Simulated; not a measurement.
# SLa, PBE: a self-consistent calculation at fixed positions

Program: an electronic-structure code (development build), plane waves with its own PAW datasets. The cell is a crystal's, with a point defect. It was generated, and needn't be a real material.

## Input

Lengths are in Å, energies in eV and positions fractional. Keys for the starting density, mixing and convergence are left out.

```yaml
crystal:
  lattice:
    - [-0.066935, 2.968111, 3.044132]
    - [2.91837, 0.0366, 2.940597]
    - [2.848895, 2.795102, 0.106075]
  atoms:
    - { symbol: S, position: [0.435136, 0.521404, 0.503541] }
    - { symbol: La, position: [0.023379, 0.041, 0.931506] }
kpoints:
  mp_grid: { grid: [5, 5, 6], shift: [0.5, 0.5, 0.0] }
magnetization:
  spin_polarized: false
scf:
  occupations: { method: gaussian, width: 0.1808 }
hamiltonian:
  pseudopotentials: { kind: paw }
  xc: pbe
basis:
  ecutwfc: 420
```

## Result

- Free energy: -7156.0320 eV per cell, -3578.0160 eV per atom (its zero depends on the PAW datasets)
- Energy extrapolated to zero smearing: -7156.0179 eV per cell
- Valence electrons: 17
- k-points at the start of the run: 76
- Spin: not polarised

Electrons near each atom are the smooth valence density's integral over a sphere (radii in Å: S 1.32, La 1.40). The spheres may overlap, only waves up to 11 Å⁻¹ are summed, and the values aren't ionic charges.

| Atom | Electrons |
|---|---|
| S 1 | 5.51 |
| La 2 | 8.33 |

Long-wave Fourier components of the smooth valence density, as its integral over the cell times exp(-iG·r), in electrons:

| h k l | d, Å | Re | Im |
|---|---|---|---|
| 1 0 0 | 3.488 | 1.94 | -2.10 |
| 1 1 1 | 3.381 | 1.73 | -0.69 |
| 0 1 0 | 3.326 | 1.46 | -0.78 |
| 0 0 1 | 3.219 | 1.11 | 1.97 |
| 1 1 0 | 2.933 | 6.04 | -0.81 |
| 0 1 1 | 2.915 | 6.27 | 0.26 |
| 1 0 1 | 2.855 | 5.78 | 1.95 |
| 2 1 1 | 2.124 | 2.57 | 0.46 |
| 1 -1 0 | 2.090 | 2.51 | 0.71 |
| 1 2 1 | 2.071 | 2.49 | -0.24 |
| 1 0 -1 | 2.064 | 2.18 | -0.45 |
| 1 1 2 | 1.993 | 2.03 | 0.80 |
| 0 1 -1 | 1.976 | 1.78 | -0.92 |
| 2 1 0 | 1.807 | 0.49 | -0.73 |

This state isn't known to be the ground state.
